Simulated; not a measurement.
# Lu2Si2O7, PBEsol with spin-orbit coupling: a self-consistent calculation at fixed positions

Program: an electronic-structure code (development build), plane waves with its own PAW datasets. The cell is strained, with displaced atoms. It was generated, and needn't be a real material.

## Input

Lengths are in Å, energies in eV and positions fractional. Keys for the starting density, mixing and convergence are left out.

```yaml
crystal:
  lattice:
    - [3.282716, 4.288493, 0.000617]
    - [3.278877, -4.285554, -0.000447]
    - [0.949607, -0.000129, -4.478446]
  atoms:
    - { symbol: Lu, position: [0.305917, 0.683166, 0.002903] }
    - { symbol: Lu, position: [0.71123, 0.321709, 0.022774] }
    - { symbol: Si, position: [0.257192, 0.226612, 0.537331] }
    - { symbol: Si, position: [0.785642, 0.787091, 0.401428] }
    - { symbol: O, position: [0.970077, 0.005635, 0.50151] }
    - { symbol: O, position: [0.409571, 0.391912, 0.244804] }
    - { symbol: O, position: [0.615237, 0.61336, 0.72732] }
    - { symbol: O, position: [0.371251, 0.087416, 0.797739] }
    - { symbol: O, position: [0.912147, 0.643852, 0.181824] }
    - { symbol: O, position: [0.616519, 0.907981, 0.214326] }
    - { symbol: O, position: [0.099505, 0.386931, 0.761766] }
kpoints:
  mp_grid: { grid: [4, 4, 4], shift: [0.0, 0.0, 0.0] }
magnetization:
  noncollinear: true
  spin_orbit: true
scf:
  occupations: { method: fermi_dirac, width: 0.0587 }
hamiltonian:
  pseudopotentials: { kind: paw_fr }
  xc: pbesol
basis:
  ecutwfc: 420
```

## Result

- Free energy: -34440.2375 eV per cell, -3130.9307 eV per atom (its zero depends on the PAW datasets)
- Energy extrapolated to zero smearing: -34440.2375 eV per cell
- Valence electrons: 100
- k-points at the start of the run: 36
- Spin: spinor wavefunctions, with every site's spin moment under 0.01 μB

Electrons near each atom are the smooth valence density's integral over a sphere (radii in Å: Lu 1.40, Si 1.40, O 0.95). The spheres may overlap, only waves up to 11 Å⁻¹ are summed, and the values aren't ionic charges.

| Atom | Electrons |
|---|---|
| Lu 1 | 23.43 |
| Lu 2 | 23.49 |
| Si 3 | 7.21 |
| Si 4 | 8.69 |
| O 5 | 6.01 |
| O 6 | 6.08 |
| O 7 | 5.89 |
| O 8 | 5.86 |
| O 9 | 6.00 |
| O 10 | 5.96 |
| O 11 | 5.82 |

Long-wave Fourier components of the smooth valence density, as the integral over the cell of the density times exp(-iG·r), in electrons:

| h k l | d, Å | Re | Im |
|---|---|---|---|
| 1 0 0 | 5.141 | -14.2 | 1.77 |
| 0 1 0 | 5.136 | -18.3 | 1.13 |
| 0 0 1 | 4.479 | 36.8 | -3.49 |
| 1 -1 0 | 4.287 | -14.8 | 1.23 |
| 1 0 1 | 3.694 | -5.97 | 1.33 |
| 0 1 1 | 3.693 | -15.7 | 1.82 |
| 1 1 0 | 3.209 | 21.5 | -0.75 |
| 1 0 -1 | 3.129 | -23.1 | -1.91 |
| 0 1 -1 | 3.128 | -23.0 | 0.96 |
| 1 -1 -1 | 3.097 | -31.8 | -3.14 |
| 1 -1 1 | 3.096 | -35.4 | -0.24 |
| 1 1 1 | 2.910 | 37.9 | -5.66 |
| 2 -1 0 | 2.612 | 23.1 | -0.15 |
| 1 -2 0 | 2.610 | 25.2 | -0.04 |

This state isn't known to be the ground state.
